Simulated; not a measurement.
# BH3, r2SCAN: a self-consistent calculation at fixed positions

Program: an electronic-structure code (development build), plane waves with its own PAW datasets. The system is an isolated atom, molecule or cluster in a periodic box.

## Input

Lengths are in Å, energies in eV and positions fractional. Keys for the starting density, mixing and convergence are left out.

```yaml
crystal:
  lattice:
    - [12.343753, 0.0, 0.0]
    - [0.0, 12.398092, 0.0]
    - [0.0, 0.0, 12.935762]
  atoms:
    - { symbol: B, position: [0.50145327, 0.520964381, 0.48611277] }
    - { symbol: H, position: [0.499696404, 0.553701647, 0.575957965] }
    - { symbol: H, position: [0.444379185, 0.557568468, 0.424042035] }
    - { symbol: H, position: [0.555620815, 0.442431532, 0.478227497] }
kpoints:
  mp_grid: { grid: [1, 1, 1], shift: [0.0, 0.0, 0.0] }
magnetization:
  spin_polarized: false
scf:
  occupations: { method: methfessel_paxton, width: 0.1174 }
  lower_state_search: "off"
hamiltonian:
  pseudopotentials: { kind: paw }
  xc: r2scan
basis:
  ecutwfc: 500
```

## Result

- Free energy: -203.3564 eV per cell, -50.8391 eV per atom (its zero depends on the PAW datasets)
- Energy extrapolated to zero smearing: -203.3564 eV per cell
- Valence electrons: 6
- k-points at the start of the run: 1
- Spin: not polarised

Electrons near each atom are the smooth valence density's integral over a sphere (radii in Å: B 1.15, H 0.66). The spheres may overlap, only waves up to 11 Å⁻¹ are summed, and the values aren't ionic charges.

| Atom | Electrons |
|---|---|
| B 1 | 3.13 |
| H 2 | 0.77 |
| H 3 | 0.82 |
| H 4 | 0.81 |

Long-wave Fourier components of the smooth valence density, as its integral over the cell times exp(-iG·r), in electrons:

| h k l | d, Å | Re | Im |
|---|---|---|---|
| 0 0 1 | 12.936 | -5.54 | -0.37 |
| 0 1 0 | 12.398 | -5.58 | 0.69 |
| 1 0 0 | 12.344 | -5.67 | 0.02 |
| 0 1 1 | 8.951 | 5.13 | -0.26 |
| 0 1 -1 | 8.951 | 5.19 | -0.94 |
| 1 0 1 | 8.930 | 5.13 | 0.27 |
| 1 0 -1 | 8.930 | 5.36 | -0.37 |
| 1 1 0 | 8.748 | 5.55 | -0.69 |
| 1 -1 0 | 8.748 | 5.00 | 0.64 |
| 1 1 1 | 7.246 | -4.99 | 0.26 |
| 1 1 -1 | 7.246 | -5.28 | 1.00 |
| 1 -1 1 | 7.246 | -4.56 | -0.75 |
| 1 -1 -1 | 7.246 | -4.70 | -0.30 |
| 0 0 2 | 6.468 | 4.35 | 0.65 |

This state isn't known to be the ground state.
